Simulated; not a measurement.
# Ni2Bi2As2N10, PBEsol: a self-consistent calculation at fixed positions

Program: an electronic-structure code (development build), plane waves with its own PAW datasets. The cell is a known structure type with other elements put in, then strained and with its atoms displaced. It was generated, and needn't be a real material.

## Input

Lengths are in Å, energies in eV and positions fractional. Keys for the starting density, mixing and convergence are left out.

```yaml
crystal:
  lattice:
    - [6.749994, 0.002896, -0.16721]
    - [-2.475917, 6.443157, -0.051518]
    - [-0.617952, -1.99913, 5.115532]
  atoms:
    - { symbol: Ni, position: [0.366947, 0.735362, 0.829847] }
    - { symbol: Ni, position: [0.635859, 0.269086, 0.17491] }
    - { symbol: Bi, position: [0.235159, 0.969306, 0.405863] }
    - { symbol: Bi, position: [0.766418, 0.03649, 0.591998] }
    - { symbol: As, position: [0.18226, 0.387703, 0.15203] }
    - { symbol: As, position: [0.81283, 0.615442, 0.840071] }
    - { symbol: "N", position: [0.498929, 0.054791, 0.766612] }
    - { symbol: "N", position: [0.497665, 0.948329, 0.232458] }
    - { symbol: "N", position: [0.222073, 0.626257, 0.419724] }
    - { symbol: "N", position: [0.771118, 0.365908, 0.585692] }
    - { symbol: "N", position: [0.23881, 0.426974, 0.867504] }
    - { symbol: "N", position: [0.768265, 0.580044, 0.134402] }
    - { symbol: "N", position: [0.913214, 0.199183, 0.083062] }
    - { symbol: "N", position: [0.078193, 0.795202, 0.909328] }
    - { symbol: "N", position: [0.343639, 0.277905, 0.267598] }
    - { symbol: "N", position: [0.65312, 0.727347, 0.733404] }
kpoints:
  mp_grid: { grid: [3, 3, 4], shift: [0.5, 0.5, 0.5] }
magnetization:
  spin_polarized: false
scf:
  occupations: { method: fermi_dirac }
  lower_state_search: "off"
hamiltonian:
  pseudopotentials: { kind: paw }
  xc: pbesol
basis:
  ecutwfc: 420
```

## Result

- Free energy: -49483.6752 eV per cell, -3092.7297 eV per atom (its zero depends on the PAW datasets)
- Energy extrapolated to zero smearing: -49483.4206 eV per cell
- Valence electrons: 146
- k-points at the start of the run: 18
- Spin: not polarised

Electrons near each atom are the smooth valence density's integral over a sphere (radii in Å: Ni 1.38, Bi 1.40, As 1.40, N 1.02). The spheres may overlap, only waves up to 11 Å⁻¹ are summed, and the values aren't ionic charges.

| Atom | Electrons |
|---|---|
| Ni 1 | 17.56 |
| Ni 2 | 17.52 |
| Bi 3 | 12.81 |
| Bi 4 | 12.82 |
| As 5 | 16.34 |
| As 6 | 16.42 |
| N 7 | 4.63 |
| N 8 | 4.66 |
| N 9 | 4.77 |
| N 10 | 4.79 |
| N 11 | 4.70 |
| N 12 | 4.66 |
| N 13 | 4.78 |
| N 14 | 4.82 |
| N 15 | 4.84 |
| N 16 | 4.87 |

Long-wave Fourier components of the smooth valence density, as its integral over the cell times exp(-iG·r), in electrons:

| h k l | d, Å | Re | Im |
|---|---|---|---|
| 1 0 0 | 6.063 | -13.1 | 0.42 |
| 0 1 0 | 5.958 | -3.76 | -0.18 |
| 1 -1 0 | 5.593 | -23.1 | 0.10 |
| 0 0 1 | 5.063 | 15.5 | 0.28 |
| 0 1 -1 | 4.885 | 15.6 | 0.53 |
| 1 0 -1 | 4.548 | 11.6 | -0.22 |
| 1 -1 1 | 3.966 | -11.4 | 1.09 |
| 1 1 -1 | 3.660 | -18.1 | -0.10 |
| 1 -1 -1 | 3.572 | 12.5 | 0.44 |
| 1 1 0 | 3.563 | 2.95 | -0.08 |
| 1 0 1 | 3.449 | -10.6 | -0.59 |
| 2 -1 0 | 3.330 | 37.3 | 0.29 |
| 0 1 1 | 3.289 | -58.4 | 0.73 |
| 1 -2 0 | 3.278 | -9.86 | -0.72 |

This state isn't known to be the ground state.
